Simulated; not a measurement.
# CrF6K2Na, a composed functional: a self-consistent calculation at fixed positions

Program: an electronic-structure code (development build), plane waves with its own PAW datasets. The cell is strained, with displaced atoms. It was generated, and needn't be a real material.

## Input

Lengths are in Å, energies in eV and positions fractional. Keys for the starting density, mixing and convergence are left out.

```yaml
crystal:
  lattice:
    - [-0.2048, 4.127046, 4.149445]
    - [4.03088, -0.235801, 4.180446]
    - [3.869145, 3.996312, -0.074066]
  atoms:
    - { symbol: Cr, position: [0.019625, 0.962612, 0.991585] }
    - { symbol: F, position: [0.744596, 0.237529, 0.259765] }
    - { symbol: F, position: [0.265095, 0.737872, 0.209861] }
    - { symbol: F, position: [0.199975, 0.77238, 0.807374] }
    - { symbol: F, position: [0.767014, 0.284942, 0.747017] }
    - { symbol: F, position: [0.226926, 0.282303, 0.73961] }
    - { symbol: F, position: [0.713906, 0.7464, 0.232] }
    - { symbol: K, position: [0.237691, 0.19936, 0.285475] }
    - { symbol: K, position: [0.761412, 0.710476, 0.760058] }
    - { symbol: Na, position: [0.49731, 0.515041, 0.449788] }
kpoints:
  mp_grid: { grid: [4, 4, 4], shift: [0.5, 0.5, 0.5] }
magnetization:
  spin_polarized: false
scf:
  occupations: { method: fermi_dirac }
  lower_state_search: "off"
hamiltonian:
  pseudopotentials: { kind: paw }
  xc: { exchange: { slater: 0.41, rpw86: 0.59 }, correlation: pbesol }
basis:
  ecutwfc: 420
```

## Result

- Free energy: -12726.4472 eV per cell, -1272.6447 eV per atom (its zero depends on the PAW datasets)
- Energy extrapolated to zero smearing: -12726.2662 eV per cell
- Valence electrons: 83
- k-points at the start of the run: 32
- Spin: not polarised

Electrons near each atom are the smooth valence density's integral over a sphere (radii in Å: Cr 1.40, F 0.96, K 1.40, Na 1.40). The spheres may overlap, only waves up to 11 Å⁻¹ are summed, and the values aren't ionic charges.

| Atom | Electrons |
|---|---|
| Cr 1 | 14.90 |
| F 2 | 6.67 |
| F 3 | 6.71 |
| F 4 | 6.95 |
| F 5 | 6.65 |
| F 6 | 6.65 |
| F 7 | 6.68 |
| K 8 | 7.83 |
| K 9 | 7.85 |
| Na 10 | 9.28 |

Long-wave Fourier components of the smooth valence density, as its integral over the cell times exp(-iG·r), in electrons:

| h k l | d, Å | Re | Im |
|---|---|---|---|
| 0 1 0 | 4.947 | 1.96 | 3.51 |
| 1 0 0 | 4.902 | 5.99 | -1.08 |
| 0 0 1 | 4.691 | 6.57 | -1.93 |
| 1 1 1 | 4.582 | 5.96 | -0.84 |
| 1 1 0 | 4.201 | 18.2 | -4.51 |
| 1 0 1 | 4.166 | 17.3 | 5.98 |
| 0 1 1 | 4.040 | 17.9 | 6.52 |
| 1 -1 0 | 3.039 | 14.4 | -4.21 |
| 0 1 -1 | 2.997 | 13.5 | 9.38 |
| 1 0 -1 | 2.930 | 15.0 | -9.63 |
| 2 1 1 | 2.921 | 15.6 | 2.18 |
| 1 2 1 | 2.894 | 12.8 | 7.50 |
| 1 1 2 | 2.779 | 13.9 | 9.93 |
| 1 -1 1 | 2.588 | 2.76 | -5.08 |

This state isn't known to be the ground state.
